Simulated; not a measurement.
# Ba2PWO6, PBE +U: a self-consistent calculation at fixed positions

Program: an electronic-structure code (development build), plane waves with its own PAW datasets. The cell is a known structure type with other elements put in, then strained and with its atoms displaced. It was generated, and needn't be a real material.

## Input

Lengths are in Å, energies in eV and positions fractional. Keys for the starting density, mixing and convergence are left out.

```yaml
crystal:
  lattice:
    - [0.034041, 5.729486, -0.085806]
    - [5.780964, 0.034041, 0.019815]
    - [2.892125, 2.948355, -4.466575]
  atoms:
    - { symbol: Ba, position: [0.732498, 0.241533, 0.508863], spin: 0.0 }
    - { symbol: Ba, position: [0.232175, 0.735799, 0.512985], spin: 0.0 }
    - { symbol: P, position: [0.976655, 0.977588, 0.018977], spin: 0.0 }
    - { symbol: W, position: [0.47363, 0.485731, 0.01632], spin: 1.0 }
    - { symbol: O, position: [0.241155, 0.25872, 0.000556], spin: 0.0 }
    - { symbol: O, position: [0.303781, 0.763423, 0.961867], spin: 0.0 }
    - { symbol: O, position: [0.771812, 0.719044, 0.021728], spin: 0.0 }
    - { symbol: O, position: [0.721432, 0.227483, 0.026731], spin: 0.0 }
    - { symbol: O, position: [0.23288, 0.253743, 0.465396], spin: 0.0 }
    - { symbol: O, position: [0.702456, 0.700136, 0.608818], spin: 0.0 }
kpoints:
  mp_grid: { grid: [4, 4, 4], shift: [0.5, 0.0, 0.0] }
magnetization:
  spin_polarized: true
scf:
  occupations: { method: cold, width: 0.0157 }
hamiltonian:
  pseudopotentials: { kind: paw }
  xc: pbe
  hubbard:
    projectors: all-electron-ortho-atomic
    sites: [{ species: W, l: d, u: 1.85, j: 0.92 }]
    double_counting: amf
basis:
  ecutwfc: 420
```

## Result

- Free energy: -26449.7400 eV per cell, -2644.9740 eV per atom (its zero depends on the PAW datasets)
- Energy extrapolated to zero smearing: -26449.7401 eV per cell
- Valence electrons: 75
- k-points at the start of the run: 32
- Spin: collinear
- Total spin moment of the cell: about 0.9 μB

Electrons near each atom are the smooth valence density's integral over a sphere (radii in Å: Ba 1.40, P 1.39, W 1.40, O 0.95). The spheres may overlap, only waves up to 11 Å⁻¹ are summed, and the values aren't ionic charges. The spin moments are the program's own, from other spheres that don't overlap.

| Atom | Electrons | Spin moment, μB |
|---|---|---|
| Ba 1 | 7.37 | 0.00 |
| Ba 2 | 7.36 | 0.00 |
| P 3 | 4.42 | 0.14 |
| W 4 | 13.39 | 0.11 |
| O 5 | 5.68 | 0.00 |
| O 6 | 5.74 | 0.00 |
| O 7 | 5.65 | 0.01 |
| O 8 | 5.65 | 0.00 |
| O 9 | 5.66 | 0.07 |
| O 10 | 5.77 | 0.05 |

Eigenvalues of the Hubbard occupation matrices (spin up; spin down):

- W 4 5d: 0.39 0.39 0.41 0.43 0.49; 0.34 0.36 0.36 0.39 0.40

Long-wave Fourier components of the smooth valence density, as its integral over the cell times exp(-iG·r), in electrons:

| h k l | d, Å | Re | Im |
|---|---|---|---|
| 1 0 1 | 4.878 | -9.68 | -0.62 |
| 0 1 0 | 4.858 | -9.34 | -0.88 |
| 0 1 1 | 4.826 | -11.8 | 0.39 |
| 1 0 0 | 4.746 | -9.72 | -1.27 |
| 0 0 1 | 4.432 | 12.8 | 1.27 |
| 1 1 1 | 4.093 | 11.3 | 2.10 |
| 1 -1 0 | 4.044 | 11.6 | 0.87 |
| 1 1 2 | 3.032 | 8.63 | 2.79 |
| 1 -1 1 | 3.027 | 7.52 | -0.14 |
| 1 1 0 | 2.983 | 6.19 | -0.18 |
| 1 -1 -1 | 2.949 | 7.52 | 0.61 |
| 0 2 1 | 2.890 | 6.14 | 0.33 |
| 2 0 1 | 2.864 | 6.08 | 6.50 |
| 1 0 2 | 2.659 | 3.63 | -1.87 |

This state isn't known to be the ground state.
